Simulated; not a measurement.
# Bi2Cm2, PBE with spin-orbit coupling: a self-consistent calculation at fixed positions

Program: an electronic-structure code (development build), plane waves with its own PAW datasets. The cell is a known structure type with other elements put in, at an estimated volume, with no exact symmetry. It was generated, and needn't be a real material.

## Input

Lengths are in Å, energies in eV and positions fractional. Keys for the starting density, mixing and convergence are left out.

```yaml
crystal:
  lattice:
    - [0.04504, 6.247184, 6.222644]
    - [3.201582, 0.001466, 3.132376]
    - [3.299898, 3.242961, -0.096849]
  atoms:
    - { symbol: Bi, position: [0.019613, 0.001285, 0.969988] }
    - { symbol: Cm, position: [0.241163, 0.576492, 0.462701], spin: 5.71, spin_axis: [0.0, 0.0, 1.0] }
    - { symbol: Bi, position: [0.519613, 0.001285, 0.969988] }
    - { symbol: Cm, position: [0.741163, 0.576492, 0.462701], spin: 5.71, spin_axis: [0.40684, 0.0, -0.9135] }
kpoints:
  mp_grid: { grid: [3, 5, 5], shift: [0.0, 0.0, 0.5] }
magnetization:
  noncollinear: true
  spin_orbit: true
scf:
  occupations: { method: fermi_dirac }
hamiltonian:
  pseudopotentials: { kind: paw_fr }
  xc: pbe
basis:
  ecutwfc: 420
```

## Result

The moments were held by a constraint that the input above leaves out: spin_locking {"lock_directions": true}.

- Free energy: -57492.7743 eV per cell, -14373.1936 eV per atom (its zero depends on the PAW datasets)
- Energy extrapolated to zero smearing: -57492.7445 eV per cell
- Valence electrons: 66
- k-points at the start of the run: 75
- Spin: spinor wavefunctions
- Total spin moment of the cell: about (2.7, 0.0, 0.6) μB

Electrons near each atom are the smooth valence density's integral over a sphere (radii in Å: Bi 1.40, Cm 1.40). The spheres may overlap, only waves up to 11 Å⁻¹ are summed, and the values aren't ionic charges. The spin moments are the program's own, under a smooth weight round each atom that overlaps its neighbours', so an atom can show some of a neighbour's spin and they needn't add up to the total.

| Atom | Electrons | Spin moment (x, y, z), μB |
|---|---|---|
| Bi 1 | 13.13 | -0.01, 0.00, 0.00 |
| Cm 2 | 15.32 | 0.00, 0.00, 5.82 |
| Bi 3 | 13.13 | -0.01, 0.00, -0.01 |
| Cm 4 | 15.32 | 2.37, 0.00, -5.31 |

Long-wave Fourier components of the smooth valence density, as its integral over the cell times exp(-iG·r), in electrons:

| h k l | d, Å | Re | Im |
|---|---|---|---|
| 0 0 1 | 3.813 | -3.26 | -1.72 |
| 0 1 0 | 3.662 | -0.91 | 10.4 |
| 2 1 1 | 3.661 | -3.32 | 1.80 |
| 2 0 0 | 3.627 | -3.92 | -7.19 |
| 0 1 1 | 3.237 | 36.8 | -1.90 |
| 2 0 1 | 3.179 | 35.8 | 5.83 |
| 2 1 0 | 3.168 | 35.0 | -11.5 |
| 2 1 2 | 2.311 | 24.9 | 2.73 |
| 2 0 -1 | 2.290 | 23.6 | -6.30 |
| 0 1 -1 | 2.286 | 21.1 | -11.1 |
| 2 2 1 | 2.239 | 21.4 | -8.50 |
| 2 -1 0 | 2.228 | 21.1 | 4.91 |
| 4 1 1 | 2.204 | 22.8 | -3.46 |
| 0 1 2 | 1.985 | -3.08 | 3.11 |

An open f shell has many self-consistent states, and a run often ends in a higher one.
